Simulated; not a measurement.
# Re4Br4PrB6, PBE: a self-consistent calculation at fixed positions

Program: an electronic-structure code (development build), plane waves with its own PAW datasets. The cell is a stack of two films. It was generated, and needn't be a real material.

## Input

Lengths are in Å, energies in eV and positions fractional. Keys for the starting density, mixing and convergence are left out.

```yaml
crystal:
  lattice:
    - [4.258377, -0.024926, -0.023262]
    - [-0.024926, 4.210485, 0.00635]
    - [-0.094843, 0.025889, 17.305331]
  atoms:
    - { symbol: Re, position: [0.806148, 0.506015, 0.093942] }
    - { symbol: Re, position: [0.301623, 0.97023, 0.280957] }
    - { symbol: Re, position: [0.811406, 0.491941, 0.469724] }
    - { symbol: Re, position: [0.281379, 0.961792, 0.64999] }
    - { symbol: Br, position: [0.276645, 0.012278, 0.104033] }
    - { symbol: Br, position: [0.810296, 0.518616, 0.284904] }
    - { symbol: Br, position: [0.323063, 0.014288, 0.464322] }
    - { symbol: Br, position: [0.800089, 0.482316, 0.651865] }
    - { symbol: Pr, position: [0.654793, 0.189139, 0.828444] }
    - { symbol: B, position: [0.832895, 0.693159, 0.948438] }
    - { symbol: B, position: [0.461139, 0.711287, 0.955374] }
    - { symbol: B, position: [0.176149, 0.364701, 0.944719] }
    - { symbol: B, position: [0.131505, 0.94378, 0.953559] }
    - { symbol: B, position: [0.14, 0.677503, 0.879265] }
    - { symbol: B, position: [0.126875, 0.653484, 0.778176] }
kpoints:
  mp_grid: { grid: [4, 4, 1], shift: [0.5, 0.5, 0.5] }
magnetization:
  spin_polarized: false
scf:
  occupations: { method: fermi_dirac }
  lower_state_search: "off"
hamiltonian:
  pseudopotentials: { kind: paw }
  xc: pbe
basis:
  ecutwfc: 420
```

## Result

- Free energy: -62449.5860 eV per cell, -4163.3057 eV per atom (its zero depends on the PAW datasets)
- Energy extrapolated to zero smearing: -62448.9842 eV per cell
- Valence electrons: 119
- k-points at the start of the run: 8
- Spin: not polarised

Electrons near each atom are the smooth valence density's integral over a sphere (radii in Å: Re 1.40, Br 1.40, Pr 1.40, B 1.15). The spheres may overlap, only waves up to 11 Å⁻¹ are summed, and the values aren't ionic charges.

| Atom | Electrons |
|---|---|
| Re 1 | 13.02 |
| Re 2 | 13.04 |
| Re 3 | 13.03 |
| Re 4 | 13.05 |
| Br 5 | 5.93 |
| Br 6 | 5.93 |
| Br 7 | 5.92 |
| Br 8 | 5.94 |
| Pr 9 | 10.28 |
| B 10 | 3.34 |
| B 11 | 3.20 |
| B 12 | 2.92 |
| B 13 | 3.36 |
| B 14 | 3.37 |
| B 15 | 2.47 |

Long-wave Fourier components of the smooth valence density, as its integral over the cell times exp(-iG·r), in electrons:

| h k l | d, Å | Re | Im |
|---|---|---|---|
| 0 0 1 | 17.305 | -0.56 | -0.63 |
| 0 0 2 | 8.652 | 0.69 | -2.47 |
| 0 0 3 | 5.768 | 1.16 | -0.69 |
| 0 0 4 | 4.326 | -3.51 | -1.59 |
| 1 0 0 | 4.258 | 2.03 | 0.94 |
| 0 1 0 | 4.210 | -0.03 | 2.85 |
| 1 0 -1 | 4.145 | 1.01 | 5.76 |
| 1 0 1 | 4.124 | 1.86 | 1.72 |
| 0 1 1 | 4.094 | -0.40 | 4.11 |
| 0 1 -1 | 4.088 | -7.19 | -3.57 |
| 1 0 -2 | 3.837 | 10.0 | 14.8 |
| 1 0 2 | 3.804 | 4.14 | 9.11 |
| 0 1 2 | 3.790 | -13.6 | 1.91 |
| 0 1 -2 | 3.781 | -20.4 | 0.70 |

This state isn't known to be the ground state.
